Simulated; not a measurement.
# Rh4Sm2Ge4, PBE: a self-consistent calculation at fixed positions

Program: an electronic-structure code (development build), plane waves with its own PAW datasets. The cell is strained, with displaced atoms. It was generated, and needn't be a real material.

## Input

Lengths are in Å, energies in eV and positions fractional. Keys for the starting density, mixing and convergence are left out.

```yaml
crystal:
  lattice:
    - [-0.060494, 8.149912, 0.006067]
    - [4.119704, -0.030247, 0.0025]
    - [2.041606, 2.018565, -5.154312]
  atoms:
    - { symbol: Rh, position: [0.370698, 0.259063, 0.517166] }
    - { symbol: Rh, position: [0.873909, 0.262435, 0.477868] }
    - { symbol: Rh, position: [0.100726, 0.783185, 0.481773] }
    - { symbol: Rh, position: [0.639133, 0.761233, 0.49129] }
    - { symbol: Sm, position: [0.981525, 0.985015, 0.995718] }
    - { symbol: Sm, position: [0.492512, 0.01626, 0.988622] }
    - { symbol: Ge, position: [0.163618, 0.390661, 0.242396] }
    - { symbol: Ge, position: [0.701941, 0.325286, 0.21413] }
    - { symbol: Ge, position: [0.315539, 0.612184, 0.758548] }
    - { symbol: Ge, position: [0.792401, 0.636709, 0.741066] }
kpoints:
  mp_grid: { grid: [3, 5, 4], shift: [0.0, 0.0, 0.0] }
magnetization:
  spin_polarized: false
scf:
  occupations: { method: fermi_dirac }
  lower_state_search: "off"
hamiltonian:
  pseudopotentials: { kind: paw }
  xc: pbe
basis:
  ecutwfc: 420
```

## Result

- Free energy: -59278.4154 eV per cell, -5927.8415 eV per atom (its zero depends on the PAW datasets)
- Energy extrapolated to zero smearing: -59277.5920 eV per cell
- Valence electrons: 156
- k-points at the start of the run: 31
- Spin: not polarised

Electrons near each atom are the smooth valence density's integral over a sphere (radii in Å: Rh 1.40, Sm 1.40, Ge 1.40). The spheres may overlap, only waves up to 11 Å⁻¹ are summed, and the values aren't ionic charges.

| Atom | Electrons |
|---|---|
| Rh 1 | 16.36 |
| Rh 2 | 16.68 |
| Rh 3 | 16.47 |
| Rh 4 | 16.68 |
| Sm 5 | 13.77 |
| Sm 6 | 13.74 |
| Ge 7 | 13.60 |
| Ge 8 | 13.53 |
| Ge 9 | 13.39 |
| Ge 10 | 13.77 |

Long-wave Fourier components of the smooth valence density, as its integral over the cell times exp(-iG·r), in electrons:

| h k l | d, Å | Re | Im |
|---|---|---|---|
| 1 0 0 | 7.583 | 3.82 | 5.43 |
| 1 0 1 | 5.251 | -0.94 | -8.93 |
| 0 0 1 | 5.157 | -29.0 | -1.36 |
| 0 1 0 | 3.827 | -5.89 | -1.64 |
| 0 1 1 | 3.824 | -12.2 | -3.93 |
| 2 0 0 | 3.792 | -9.33 | 1.91 |
| 2 0 1 | 3.788 | -13.0 | -1.23 |
| 1 0 -1 | 3.683 | -5.21 | 6.72 |
| 1 -1 0 | 3.641 | 0.71 | 0.45 |
| 1 1 1 | 3.598 | 3.91 | -0.94 |
| 1 -1 -1 | 3.257 | -8.49 | -9.02 |
| 1 1 0 | 3.229 | -0.89 | 4.81 |
| 2 -1 0 | 2.918 | 11.8 | -2.27 |
| 2 1 1 | 2.876 | 11.7 | 11.4 |

This state isn't known to be the ground state.
